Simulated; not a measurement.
# Gd4In2Ga4, PBE: a self-consistent calculation at fixed positions

Program: an electronic-structure code (development build), plane waves with its own PAW datasets. The cell is a known structure type with other elements put in, then strained and with its atoms displaced. It was generated, and needn't be a real material.

## Input

Lengths are in Å, energies in eV and positions fractional. Keys for the starting density, mixing and convergence are left out.

```yaml
crystal:
  lattice:
    - [7.462067, -0.03793, 0.005684]
    - [-0.03793, 7.352059, 0.032846]
    - [0.003259, 0.018831, 4.214291]
  atoms:
    - { symbol: Gd, position: [0.173903, 0.684763, 0.52953] }
    - { symbol: Gd, position: [0.320164, 0.177716, 0.487755] }
    - { symbol: Gd, position: [0.831997, 0.333627, 0.460903] }
    - { symbol: Gd, position: [0.670205, 0.803822, 0.492889] }
    - { symbol: In, position: [0.009667, 0.998427, 0.016347] }
    - { symbol: In, position: [0.507793, 0.501831, 0.989585] }
    - { symbol: Ga, position: [0.385863, 0.877113, 0.974714] }
    - { symbol: Ga, position: [0.121511, 0.370661, 0.989607] }
    - { symbol: Ga, position: [0.63629, 0.123187, 0.003622] }
    - { symbol: Ga, position: [0.8964, 0.616364, 0.013112] }
kpoints:
  mp_grid: { grid: [3, 3, 4], shift: [0.0, 0.0, 0.5] }
magnetization:
  spin_polarized: false
scf:
  occupations: { method: fermi_dirac }
  lower_state_search: "off"
hamiltonian:
  pseudopotentials: { kind: paw }
  xc: pbe
basis:
  ecutwfc: 420
```

## Result

- Free energy: -63633.9702 eV per cell, -6363.3970 eV per atom (its zero depends on the PAW datasets)
- Energy extrapolated to zero smearing: -63632.2730 eV per cell
- Valence electrons: 150
- k-points at the start of the run: 18
- Spin: not polarised

Electrons near each atom are the smooth valence density's integral over a sphere (radii in Å: Gd 1.40, In 1.40, Ga 1.40). The spheres may overlap, only waves up to 11 Å⁻¹ are summed, and the values aren't ionic charges.

| Atom | Electrons |
|---|---|
| Gd 1 | 15.88 |
| Gd 2 | 15.87 |
| Gd 3 | 15.90 |
| Gd 4 | 15.87 |
| In 5 | 11.47 |
| In 6 | 11.47 |
| Ga 7 | 12.19 |
| Ga 8 | 12.21 |
| Ga 9 | 12.10 |
| Ga 10 | 12.24 |

Long-wave Fourier components of the smooth valence density, as its integral over the cell times exp(-iG·r), in electrons:

| h k l | d, Å | Re | Im |
|---|---|---|---|
| 1 0 0 | 7.462 | 2.06 | -0.71 |
| 0 1 0 | 7.352 | -2.11 | 1.09 |
| 1 -1 0 | 5.264 | -13.9 | -1.07 |
| 1 1 0 | 5.210 | -14.2 | -4.67 |
| 0 0 1 | 4.214 | 8.90 | -1.51 |
| 2 0 0 | 3.731 | -7.03 | -2.68 |
| 0 2 0 | 3.676 | -12.7 | -0.28 |
| 1 0 1 | 3.672 | 7.20 | -1.73 |
| 0 1 1 | 3.670 | -4.03 | -2.19 |
| 1 0 -1 | 3.667 | -5.57 | 3.27 |
| 0 1 -1 | 3.642 | 6.48 | -1.51 |
| 2 -1 0 | 3.341 | -9.38 | -4.26 |
| 2 1 0 | 3.313 | 5.45 | 2.27 |
| 1 -2 0 | 3.311 | 5.17 | 1.27 |

This state isn't known to be the ground state.
